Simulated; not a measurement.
# Bi4O8Cl2Gd2, PBE: a self-consistent calculation at fixed positions

Program: an electronic-structure code (development build), plane waves with its own PAW datasets. The cell is strained, with displaced atoms. It was generated, and needn't be a real material.

## Input

Lengths are in Å, energies in eV and positions fractional. Keys for the starting density, mixing and convergence are left out.

```yaml
crystal:
  lattice:
    - [7.78417, 0.031931, -0.057571]
    - [0.015965, 3.874973, 0.001334]
    - [-0.066263, 0.00307, 8.91187]
  atoms:
    - { symbol: Bi, position: [0.23761, 0.515682, 0.742926] }
    - { symbol: Bi, position: [0.737352, 0.455231, 0.723115] }
    - { symbol: Bi, position: [0.25948, 0.467412, 0.273977] }
    - { symbol: Bi, position: [0.747623, 0.497317, 0.294891] }
    - { symbol: O, position: [0.260316, 0.023751, 0.826515] }
    - { symbol: O, position: [0.774509, 0.997422, 0.863813] }
    - { symbol: O, position: [0.01673, 0.548359, 0.808913] }
    - { symbol: O, position: [0.471063, 0.52765, 0.810658] }
    - { symbol: O, position: [0.257572, 0.006263, 0.185216] }
    - { symbol: O, position: [0.7582, 0.006665, 0.128998] }
    - { symbol: O, position: [0.026959, 0.522863, 0.134549] }
    - { symbol: O, position: [0.515016, 0.52411, 0.156547] }
    - { symbol: Cl, position: [0.000888, 0.029387, 0.486162] }
    - { symbol: Cl, position: [0.519424, 0.028123, 0.500949] }
    - { symbol: Gd, position: [0.004167, 0.979146, 0.986077] }
    - { symbol: Gd, position: [0.515301, 0.026073, 0.997243] }
kpoints:
  mp_grid: { grid: [3, 5, 2], shift: [0.5, 0.5, 0.0] }
magnetization:
  spin_polarized: false
scf:
  occupations: { method: fermi_dirac }
  lower_state_search: "off"
hamiltonian:
  pseudopotentials: { kind: paw }
  xc: pbe
basis:
  ecutwfc: 420
```

## Result

- Free energy: -74940.2060 eV per cell, -4683.7629 eV per atom (its zero depends on the PAW datasets)
- Energy extrapolated to zero smearing: -74939.4836 eV per cell
- Valence electrons: 158
- k-points at the start of the run: 16
- Spin: not polarised

Electrons near each atom are the smooth valence density's integral over a sphere (radii in Å: Bi 1.40, O 0.95, Cl 1.28, Gd 1.40). The spheres may overlap, only waves up to 11 Å⁻¹ are summed, and the values aren't ionic charges.

| Atom | Electrons |
|---|---|
| Bi 1 | 13.68 |
| Bi 2 | 12.66 |
| Bi 3 | 12.98 |
| Bi 4 | 12.55 |
| O 5 | 5.79 |
| O 6 | 5.73 |
| O 7 | 5.87 |
| O 8 | 5.79 |
| O 9 | 5.76 |
| O 10 | 5.64 |
| O 11 | 5.66 |
| O 12 | 5.69 |
| Cl 13 | 6.17 |
| Cl 14 | 6.17 |
| Gd 15 | 16.06 |
| Gd 16 | 15.89 |

Long-wave Fourier components of the smooth valence density, as its integral over the cell times exp(-iG·r), in electrons:

| h k l | d, Å | Re | Im |
|---|---|---|---|
| 0 0 1 | 8.911 | 35.7 | 3.29 |
| 1 0 0 | 7.783 | -0.28 | -0.42 |
| 1 0 -1 | 5.906 | 0.50 | -3.15 |
| 1 0 1 | 5.819 | 2.09 | 1.51 |
| 0 0 2 | 4.456 | -21.0 | 5.40 |
| 1 0 -2 | 3.892 | 0.79 | 7.00 |
| 2 0 0 | 3.892 | -4.88 | -5.11 |
| 0 1 0 | 3.875 | -3.72 | -3.11 |
| 1 0 2 | 3.842 | 3.21 | 12.2 |
| 2 0 -1 | 3.586 | 19.7 | -3.37 |
| 0 1 1 | 3.554 | 21.2 | 2.53 |
| 0 1 -1 | 3.552 | 23.8 | 3.60 |
| 2 0 1 | 3.547 | 19.9 | 1.03 |
| 1 1 0 | 3.480 | 2.94 | 7.62 |

This state isn't known to be the ground state.
